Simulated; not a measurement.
# YS2Na, revPBE: a self-consistent calculation at fixed positions

Program: an electronic-structure code (development build), plane waves with its own PAW datasets. The cell is a known structure type with other elements put in, then strained and with its atoms displaced. It was generated, and needn't be a real material.

## Input

Lengths are in Å, energies in eV and positions fractional. Keys for the starting density, mixing and convergence are left out.

```yaml
crystal:
  lattice:
    - [1.954128, 3.357077, -0.002366]
    - [-1.944004, 3.351232, 0.008772]
    - [-0.022197, -2.22985, 6.534282]
  atoms:
    - { symbol: "Y", position: [0.025588, 0.991668, 0.987925] }
    - { symbol: S, position: [0.219678, 0.250232, 0.751573] }
    - { symbol: S, position: [0.736488, 0.783225, 0.236964] }
    - { symbol: Na, position: [0.529147, 0.509509, 0.498056] }
kpoints:
  mp_grid: { grid: [5, 5, 3], shift: [0.5, 0.5, 0.0] }
magnetization:
  spin_polarized: false
scf:
  occupations: { method: fermi_dirac }
  lower_state_search: "off"
hamiltonian:
  pseudopotentials: { kind: paw }
  xc: revpbe
basis:
  ecutwfc: 420
```

## Result

- Free energy: -7158.1121 eV per cell, -1789.5280 eV per atom (its zero depends on the PAW datasets)
- Energy extrapolated to zero smearing: -7158.1121 eV per cell
- Valence electrons: 32
- k-points at the start of the run: 38
- Spin: not polarised

Electrons near each atom are the smooth valence density's integral over a sphere (radii in Å: Y 1.40, S 1.32, Na 1.40). The spheres may overlap, only waves up to 11 Å⁻¹ are summed, and the values aren't ionic charges.

| Atom | Electrons |
|---|---|
| Y 1 | 8.88 |
| S 2 | 5.47 |
| S 3 | 5.42 |
| Na 4 | 8.35 |

Long-wave Fourier components of the smooth valence density, as its integral over the cell times exp(-iG·r), in electrons:

| h k l | d, Å | Re | Im |
|---|---|---|---|
| 0 0 1 | 6.536 | 1.24 | 0.57 |
| 1 0 0 | 3.324 | -0.74 | 0.36 |
| 0 1 0 | 3.321 | -0.45 | 0.65 |
| 1 1 -1 | 3.305 | -2.31 | 0.69 |
| 0 0 2 | 3.268 | 6.39 | 0.59 |
| 1 0 -1 | 3.195 | 6.20 | -3.29 |
| 0 1 -1 | 3.178 | 6.55 | 0.22 |
| 1 1 0 | 3.175 | 6.26 | -2.46 |
| 0 1 1 | 2.783 | 15.9 | -0.02 |
| 1 0 1 | 2.775 | 15.7 | -0.66 |
| 1 1 -2 | 2.766 | 15.2 | -3.07 |
| 1 0 -2 | 2.563 | -2.60 | -0.10 |
| 1 1 1 | 2.551 | -1.38 | 1.29 |
| 0 1 -2 | 2.547 | -2.71 | 0.26 |

This state isn't known to be the ground state.
